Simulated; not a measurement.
# P2K4Be, PBE: a self-consistent calculation at fixed positions

Program: an electronic-structure code (development build), plane waves with its own PAW datasets. The cell is strained, with displaced atoms. It was generated, and needn't be a real material.

## Input

Lengths are in Å, energies in eV and positions fractional. Keys for the starting density, mixing and convergence are left out.

```yaml
crystal:
  lattice:
    - [5.482935, 0.001898, 0.005776]
    - [-2.739823, 4.757077, -0.011037]
    - [0.007564, -3.186121, 8.20662]
  atoms:
    - { symbol: P, position: [0.070696, 0.146684, 0.227331] }
    - { symbol: P, position: [0.933185, 0.867135, 0.769652] }
    - { symbol: K, position: [0.354117, 0.75284, 0.128961] }
    - { symbol: K, position: [0.632312, 0.267523, 0.869121] }
    - { symbol: K, position: [0.205971, 0.43956, 0.646101] }
    - { symbol: K, position: [0.787125, 0.593149, 0.384014] }
    - { symbol: Be, position: [0.003926, 0.005384, 0.007763] }
kpoints:
  mp_grid: { grid: [4, 4, 3], shift: [0.0, 0.0, 0.0] }
magnetization:
  spin_polarized: false
scf:
  occupations: { method: fermi_dirac }
  lower_state_search: "off"
hamiltonian:
  pseudopotentials: { kind: paw }
  xc: pbe
basis:
  ecutwfc: 420
```

## Result

- Free energy: -7757.6431 eV per cell, -1108.2347 eV per atom (its zero depends on the PAW datasets)
- Energy extrapolated to zero smearing: -7757.6428 eV per cell
- Valence electrons: 48
- k-points at the start of the run: 26
- Spin: not polarised

Electrons near each atom are the smooth valence density's integral over a sphere (radii in Å: P 1.39, K 1.40, Be 1.31). The spheres may overlap, only waves up to 11 Å⁻¹ are summed, and the values aren't ionic charges.

| Atom | Electrons |
|---|---|
| P 1 | 4.60 |
| P 2 | 4.52 |
| K 3 | 7.86 |
| K 4 | 7.86 |
| K 5 | 7.85 |
| K 6 | 7.85 |
| Be 7 | 2.54 |

Long-wave Fourier components of the smooth valence density, as its integral over the cell times exp(-iG·r), in electrons:

| h k l | d, Å | Re | Im |
|---|---|---|---|
| 0 0 1 | 8.201 | 3.10 | 1.04 |
| 0 1 -1 | 4.674 | 0.69 | 0.38 |
| 1 0 0 | 4.666 | 2.56 | -0.40 |
| 1 -1 0 | 4.660 | 0.91 | -0.47 |
| 1 -1 1 | 4.436 | -6.69 | -0.25 |
| 1 0 -1 | 4.433 | -5.17 | -1.33 |
| 0 1 0 | 4.433 | -6.71 | 1.00 |
| 0 0 2 | 4.101 | -6.96 | -0.09 |
| 0 1 -2 | 3.770 | -7.05 | 1.66 |
| 1 0 1 | 3.761 | -6.31 | -1.12 |
| 1 -1 -1 | 3.753 | -6.19 | 0.30 |
| 1 -1 2 | 3.423 | 15.9 | 0.00 |
| 1 0 -2 | 3.418 | 16.6 | 2.68 |
| 0 1 1 | 3.415 | 15.8 | -2.51 |

This state isn't known to be the ground state.
